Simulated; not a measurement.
# Cr2Cl4, r2SCAN: a self-consistent calculation at fixed positions

Program: an electronic-structure code (development build), plane waves with its own PAW datasets. The cell is strained, with displaced atoms. It was generated, and needn't be a real material.

## Input

Lengths are in Å, energies in eV and positions fractional. Keys for the starting density, mixing and convergence are left out.

```yaml
crystal:
  lattice:
    - [6.190917, -0.000653, 0.000498]
    - [-0.000724, 6.81484, 0.034938]
    - [0.000291, 0.018397, 3.589666]
  atoms:
    - { symbol: Cr, position: [0.909643, 0.024895, 0.919486] }
    - { symbol: Cr, position: [0.521916, 0.497566, 0.42375] }
    - { symbol: Cl, position: [0.296862, 0.37477, 0.065825] }
    - { symbol: Cl, position: [0.72586, 0.616731, 0.90253] }
    - { symbol: Cl, position: [0.736711, 0.133139, 0.551736] }
    - { symbol: Cl, position: [0.19719, 0.902619, 0.509887] }
kpoints:
  mp_grid: { grid: [3, 3, 5], shift: [0.5, 0.0, 0.5] }
magnetization:
  spin_polarized: false
scf:
  occupations: { method: fermi_dirac }
  lower_state_search: "off"
hamiltonian:
  pseudopotentials: { kind: paw }
  xc: r2scan
basis:
  ecutwfc: 500
```

## Result

- Free energy: -11098.7423 eV per cell, -1849.7904 eV per atom (its zero depends on the PAW datasets)
- Energy extrapolated to zero smearing: -11098.5837 eV per cell
- Valence electrons: 56
- k-points at the start of the run: 23
- Spin: not polarised

Electrons near each atom are the smooth valence density's integral over a sphere (radii in Å: Cr 1.40, Cl 1.28). The spheres may overlap, only waves up to 11 Å⁻¹ are summed, and the values aren't ionic charges.

| Atom | Electrons |
|---|---|
| Cr 1 | 13.63 |
| Cr 2 | 13.32 |
| Cl 3 | 6.32 |
| Cl 4 | 6.28 |
| Cl 5 | 6.65 |
| Cl 6 | 6.18 |

Long-wave Fourier components of the smooth valence density, as the integral over the cell of the density times exp(-iG·r), in electrons:

| h k l | d, Å | Re | Im |
|---|---|---|---|
| 0 1 0 | 6.815 | 0.11 | -3.37 |
| 1 0 0 | 6.191 | -3.00 | 8.70 |
| 1 -1 0 | 4.583 | 22.8 | 2.98 |
| 1 1 0 | 4.582 | 24.2 | 4.14 |
| 0 0 1 | 3.590 | -1.08 | 2.70 |
| 0 2 0 | 3.407 | 21.2 | -2.97 |
| 0 1 1 | 3.189 | 5.47 | 8.61 |
| 0 1 -1 | 3.163 | 7.77 | -10.7 |
| 1 0 1 | 3.106 | 6.48 | 11.5 |
| 1 0 -1 | 3.105 | 19.2 | -5.27 |
| 2 0 0 | 3.095 | 0.12 | 4.12 |
| 1 -2 0 | 2.985 | -16.2 | 6.93 |
| 1 2 0 | 2.985 | 13.3 | 3.04 |
| 1 1 1 | 2.835 | -8.34 | 4.70 |

This state isn't known to be the ground state. Spin polarisation was switched off, and a magnetic state may lie much lower.
